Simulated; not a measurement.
# Si6V3, a composed functional: a self-consistent calculation at fixed positions

Program: an electronic-structure code (development build), plane waves with its own PAW datasets. The cell is a known structure type with other elements put in, then strained and with its atoms displaced. It was generated, and needn't be a real material.

## Input

Lengths are in Å, energies in eV and positions fractional. Keys for the starting density, mixing and convergence are left out.

```yaml
crystal:
  lattice:
    - [2.444512, 4.081084, -0.013868]
    - [-2.401905, 4.056485, 0.002801]
    - [-0.02289, -0.008774, 6.476221]
  atoms:
    - { symbol: Si, position: [0.173878, 0.160498, 0.501597] }
    - { symbol: Si, position: [0.836946, 0.323972, 0.830536] }
    - { symbol: Si, position: [0.663836, 0.164927, 0.174837] }
    - { symbol: Si, position: [0.832916, 0.835593, 0.492379] }
    - { symbol: Si, position: [0.180466, 0.660238, 0.828335] }
    - { symbol: Si, position: [0.326027, 0.832087, 0.165362] }
    - { symbol: V, position: [0.497579, 0.502816, 0.50134] }
    - { symbol: V, position: [0.492891, 0.0142, 0.826508] }
    - { symbol: V, position: [0.00836, 0.49521, 0.1616] }
kpoints:
  mp_grid: { grid: [3, 3, 2], shift: [0, 0, 0] }
magnetization:
  spin_polarized: false
scf:
  occupations: { method: cold, width: 0.0149 }
hamiltonian:
  pseudopotentials: { kind: paw }
  xc:
    exchange: pbe
    correlation: pbe
    exx: { coeff: 0.399, omega: 0.134 }
basis:
  ecutwfc: 420
```

## Result

The hybrid ran on the mesh above. Its free energy and density were then corrected to a 4×4×3 mesh, by adding the change that a PBE run showed between the two meshes.

- Free energy: -12553.1833 eV per cell, -1394.7981 eV per atom (its zero depends on the PAW datasets)
- Valence electrons: 63
- k-points at the start of the run: 10
- Spin: not polarised

Electrons near each atom are the smooth valence density's integral over a sphere (radii in Å: Si 1.40, V 1.40). The spheres may overlap, only waves up to 11 Å⁻¹ are summed, and the values aren't ionic charges.

| Atom | Electrons |
|---|---|
| Si 1 | 3.53 |
| Si 2 | 3.49 |
| Si 3 | 3.51 |
| Si 4 | 3.51 |
| Si 5 | 3.52 |
| Si 6 | 3.49 |
| V 7 | 12.32 |
| V 8 | 12.28 |
| V 9 | 12.27 |

Long-wave Fourier components of the smooth valence density, as its integral over the cell times exp(-iG·r), in electrons:

| h k l | d, Å | Re | Im |
|---|---|---|---|
| 0 0 1 | 6.476 | -0.36 | 0.43 |
| 1 0 0 | 4.183 | -8.18 | -1.38 |
| 0 1 0 | 4.145 | -7.90 | -1.10 |
| 1 1 0 | 4.069 | -7.76 | 0.75 |
| 1 0 -1 | 3.525 | 8.28 | 13.2 |
| 1 0 1 | 3.502 | 8.48 | -14.0 |
| 0 1 1 | 3.498 | 7.65 | 12.5 |
| 0 1 -1 | 3.484 | 6.41 | -13.9 |
| 1 1 -1 | 3.449 | -15.2 | 0.42 |
| 1 1 1 | 3.441 | -15.2 | 0.09 |
| 0 0 2 | 3.238 | -0.35 | -0.73 |
| 1 0 -2 | 2.570 | -5.61 | 11.6 |
| 0 1 2 | 2.557 | -7.23 | 12.3 |
| 1 0 2 | 2.551 | -5.93 | -11.1 |

This state isn't known to be the ground state.
